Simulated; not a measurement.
# TaF3, a composed functional +U: a self-consistent calculation at fixed positions

Program: an electronic-structure code (development build), plane waves with its own PAW datasets. The cell is strained, with displaced atoms. It was generated, and needn't be a real material.

## Input

Lengths are in Å, energies in eV and positions fractional. Keys for the starting density, mixing and convergence are left out.

```yaml
crystal:
  lattice:
    - [3.828682, 0.020828, 0.001575]
    - [0.020828, 3.934798, -0.024791]
    - [0.001575, -0.024791, 3.906641]
  atoms:
    - { symbol: Ta, position: [0.970361, 0.991891, 0.04873] }
    - { symbol: F, position: [0.486094, 0.972289, 0.039156] }
    - { symbol: F, position: [0.048626, 0.503563, 0.960918] }
    - { symbol: F, position: [0.980863, 0.99544, 0.503536] }
kpoints:
  mp_grid: { grid: [5, 5, 5], shift: [0.0, 0.5, 0.0] }
magnetization:
  spin_polarized: false
scf:
  occupations: { method: fermi_dirac }
  lower_state_search: "off"
hamiltonian:
  pseudopotentials: { kind: paw }
  xc: { exchange: r2scan, correlation: pbe }
  hubbard:
    projectors: all-electron-ortho-atomic
    sites: [{ species: Ta, l: d, u_eff: 5.96 }]
basis:
  ecutwfc: 500
```

## Result

- Free energy: -12367.1618 eV per cell, -3091.7904 eV per atom (its zero depends on the PAW datasets)
- Energy extrapolated to zero smearing: -12367.1607 eV per cell
- Valence electrons: 34
- k-points at the start of the run: 63
- Spin: not polarised

Electrons near each atom are the smooth valence density's integral over a sphere (radii in Å: Ta 1.40, F 0.96). The spheres may overlap, only waves up to 11 Å⁻¹ are summed, and the values aren't ionic charges.

| Atom | Electrons |
|---|---|
| Ta 1 | 12.30 |
| F 2 | 6.97 |
| F 3 | 6.89 |
| F 4 | 6.97 |

Eigenvalues of the Hubbard occupation matrices (for one spin):

- Ta 1 5d: 0.10 0.11 0.18 0.21 0.98

Long-wave Fourier components of the smooth valence density, as its integral over the cell times exp(-iG·r), in electrons:

| h k l | d, Å | Re | Im |
|---|---|---|---|
| 0 1 0 | 3.934 | 14.2 | 1.78 |
| 0 0 1 | 3.906 | 13.9 | -2.37 |
| 1 0 0 | 3.829 | 13.8 | -0.15 |
| 0 1 -1 | 2.790 | 0.05 | 5.48 |
| 1 1 0 | 2.759 | 0.92 | 2.57 |
| 0 1 1 | 2.755 | 0.66 | -3.18 |
| 1 0 1 | 2.736 | 0.35 | -0.67 |
| 1 0 -1 | 2.733 | -0.06 | -2.22 |
| 1 -1 0 | 2.729 | 0.72 | 3.23 |
| 1 1 -1 | 2.262 | -8.30 | 1.92 |
| 1 -1 1 | 2.247 | -9.08 | 0.55 |
| 1 1 1 | 2.245 | -9.17 | -0.57 |
| 1 -1 -1 | 2.227 | -8.69 | 3.04 |
| 0 2 0 | 1.967 | 14.8 | 1.71 |

This state isn't known to be the ground state.
